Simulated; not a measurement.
# Tb2Sb2, PBE: a self-consistent calculation at fixed positions

Program: an electronic-structure code (development build), plane waves with its own PAW datasets. The cell matches entry 9008738 of the Crystallography Open Database, at 1.016 times its volume per atom.

## Input

Lengths are in Å, energies in eV and positions fractional. Keys for the starting density, mixing and convergence are left out.

```yaml
crystal:
  lattice:
    - [0.0, 3.10736477, 3.10736477]
    - [3.10736477, 0.0, 3.10736477]
    - [6.21472955, 6.21472955, 0.0]
  atoms:
    - { symbol: Tb, position: [0.0, 0.0, 0.0], spin: 6.0 }
    - { symbol: Tb, position: [0.0, 0.0, 0.5], spin: -6.0 }
    - { symbol: Sb, position: [0.5, 0.5, 0.25] }
    - { symbol: Sb, position: [0.5, 0.5, 0.75] }
kpoints:
  mp_grid: { grid: [5, 5, 3], shift: [0.5, 0.5, 0.5] }
magnetization:
  spin_polarized: true
scf:
  occupations: { method: methfessel_paxton, width: 0.0119 }
hamiltonian:
  pseudopotentials: { kind: paw }
  xc: pbe
basis:
  ecutwfc: 420
```

## Result

- Free energy: -32860.9582 eV per cell, -8215.2396 eV per atom (its zero depends on the PAW datasets)
- Energy extrapolated to zero smearing: -32860.9582 eV per cell
- Valence electrons: 68
- k-points at the start of the run: 24
- Spin: collinear
- Total spin moment of the cell: about 0.0 μB

Electrons near each atom are the smooth valence density's integral over a sphere (radii in Å: Tb 1.40, Sb 1.40). The spheres may overlap, only waves up to 11 Å⁻¹ are summed, and the values aren't ionic charges. The spin moments are the program's own, from other spheres that don't overlap.

| Atom | Electrons | Spin moment, μB |
|---|---|---|
| Tb 1 | 16.71 | 5.85 |
| Tb 2 | 16.71 | -5.85 |
| Sb 3 | 13.31 | 0.00 |
| Sb 4 | 13.31 | 0.00 |

Long-wave Fourier components of the smooth valence density, as its integral over the cell times exp(-iG·r), in electrons:

| h k l | d, Å | Re | Im |
|---|---|---|---|
| 0 0 2 | 3.588 | 5.52 | 0.00 |
| 1 0 0 | 3.588 | 5.52 | 0.00 |
| 0 1 0 | 3.588 | 5.52 | 0.00 |
| 1 1 2 | 3.588 | 5.53 | 0.00 |
| 0 1 2 | 3.107 | 41.9 | 0.00 |
| 1 0 2 | 3.107 | 41.9 | 0.00 |
| 1 1 0 | 3.107 | 41.9 | 0.00 |
| 1 0 -2 | 2.197 | 30.2 | 0.00 |
| 1 1 4 | 2.197 | 30.2 | 0.00 |
| 0 1 -2 | 2.197 | 30.2 | 0.00 |
| 1 2 2 | 2.197 | 30.2 | 0.00 |
| 1 -1 0 | 2.197 | 30.2 | 0.00 |
| 2 1 2 | 2.197 | 30.2 | 0.00 |
| 0 1 4 | 1.874 | 3.34 | 0.00 |

This state isn't known to be the ground state. An open f shell has many self-consistent states, and a run often ends in a higher one.
